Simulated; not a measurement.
# ReTi, HSE06: a self-consistent calculation at fixed positions

Program: an electronic-structure code (development build), plane waves with its own PAW datasets. The cell matches entry 1523516 of the Crystallography Open Database, at 1.020 times its volume per atom.

## Input

Lengths are in Å, energies in eV and positions fractional. Keys for the starting density, mixing and convergence are left out.

```yaml
crystal:
  lattice:
    - [3.13899, 0.0, 0.0]
    - [0.0, 3.13899, 0.0]
    - [0.0, 0.0, 3.13899]
  atoms:
    - { symbol: Re, position: [0.0, 0.0, 0.0] }
    - { symbol: Ti, position: [0.5, 0.5, 0.5] }
kpoints:
  mp_grid: { grid: [4, 4, 4], shift: [0, 0, 0] }
magnetization:
  spin_polarized: false
scf:
  occupations: { method: fermi_dirac, width: 0.0574 }
hamiltonian:
  pseudopotentials: { kind: paw }
  xc: hse06
basis:
  ecutwfc: 420
```

## Result

The hybrid ran on the mesh above. Its free energy and density were then corrected to a 6×6×6 mesh, by adding the change that a PBE run showed between the two meshes.

- Free energy: -13368.9666 eV per cell, -6684.4833 eV per atom (its zero depends on the PAW datasets)
- Valence electrons: 27
- k-points at the start of the run: 10
- Spin: not polarised

Electrons near each atom are the smooth valence density's integral over a sphere (radii in Å: Re 1.40, Ti 1.40). The spheres may overlap, only waves up to 11 Å⁻¹ are summed, and the values aren't ionic charges.

| Atom | Electrons |
|---|---|
| Re 1 | 13.70 |
| Ti 2 | 11.21 |

Long-wave Fourier components of the smooth valence density, as its integral over the cell times exp(-iG·r), in electrons:

| h k l | d, Å | Re | Im |
|---|---|---|---|
| 0 0 1 | 3.139 | 1.09 | 0.00 |
| 0 1 0 | 3.139 | 1.09 | 0.00 |
| 1 0 0 | 3.139 | 1.09 | 0.00 |
| 0 1 1 | 2.220 | 10.8 | 0.00 |
| 0 1 -1 | 2.220 | 10.8 | 0.00 |
| 1 0 1 | 2.220 | 10.8 | 0.00 |
| 1 0 -1 | 2.220 | 10.8 | 0.00 |
| 1 1 0 | 2.220 | 10.8 | 0.00 |
| 1 -1 0 | 2.220 | 10.8 | 0.00 |
| 1 1 1 | 1.812 | -0.50 | 0.00 |
| 1 1 -1 | 1.812 | -0.50 | 0.00 |
| 1 -1 1 | 1.812 | -0.50 | 0.00 |
| 1 -1 -1 | 1.812 | -0.50 | 0.00 |
| 0 0 2 | 1.569 | 5.76 | 0.00 |

This state isn't known to be the ground state.
